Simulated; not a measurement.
# Ir2Ti2Ba, r2SCAN: a self-consistent calculation at fixed positions

Program: an electronic-structure code (development build), plane waves with its own PAW datasets. The cell is a known structure type with other elements put in, at an estimated volume. It was generated, and needn't be a real material.

## Input

Lengths are in Å, energies in eV and positions fractional. Keys for the starting density, mixing and convergence are left out.

```yaml
crystal:
  lattice:
    - [0.0, 4.187813, 0.0]
    - [4.187813, 0.0, 0.0]
    - [2.093907, 2.093907, -6.069934]
  atoms:
    - { symbol: Ir, position: [0.75, 0.25, 0.5] }
    - { symbol: Ir, position: [0.25, 0.75, 0.5] }
    - { symbol: Ti, position: [0.375, 0.375, 0.25] }
    - { symbol: Ti, position: [0.625, 0.625, 0.75] }
    - { symbol: Ba, position: [0.0, 0.0, 0.0] }
kpoints:
  mp_grid: { grid: [5, 5, 3], shift: [0.0, 0.0, 0.0] }
magnetization:
  spin_polarized: false
scf:
  occupations: { method: fermi_dirac }
  lower_state_search: "off"
hamiltonian:
  pseudopotentials: { kind: paw }
  xc: r2scan
basis:
  ecutwfc: 500
```

## Result

- Free energy: -34871.7017 eV per cell, -6974.3403 eV per atom (its zero depends on the PAW datasets)
- Energy extrapolated to zero smearing: -34871.6188 eV per cell
- Valence electrons: 68
- k-points at the start of the run: 24
- Spin: not polarised

Electrons near each atom are the smooth valence density's integral over a sphere (radii in Å: Ir 1.40, Ti 1.40, Ba 1.40). The spheres may overlap, only waves up to 11 Å⁻¹ are summed, and the values aren't ionic charges.

| Atom | Electrons |
|---|---|
| Ir 1 | 15.99 |
| Ir 2 | 15.99 |
| Ti 3 | 11.03 |
| Ti 4 | 11.03 |
| Ba 5 | 7.48 |

Long-wave Fourier components of the smooth valence density, as its integral over the cell times exp(-iG·r), in electrons:

| h k l | d, Å | Re | Im |
|---|---|---|---|
| 0 0 1 | 6.070 | -22.3 | 0.00 |
| 0 1 0 | 3.959 | -7.22 | 0.00 |
| 0 1 1 | 3.959 | -7.22 | 0.00 |
| 1 0 0 | 3.959 | -7.22 | 0.00 |
| 1 0 1 | 3.959 | -7.22 | 0.00 |
| 0 0 2 | 3.035 | 9.07 | 0.00 |
| 1 1 1 | 2.961 | -1.94 | 0.00 |
| 1 -1 0 | 2.961 | -1.94 | 0.00 |
| 0 1 2 | 2.910 | 13.2 | 0.00 |
| 0 1 -1 | 2.910 | 13.2 | 0.00 |
| 1 0 2 | 2.910 | 13.2 | 0.00 |
| 1 0 -1 | 2.910 | 13.2 | 0.00 |
| 1 1 0 | 2.661 | 20.0 | 0.00 |
| 1 1 2 | 2.661 | 20.0 | 0.00 |

This state isn't known to be the ground state.
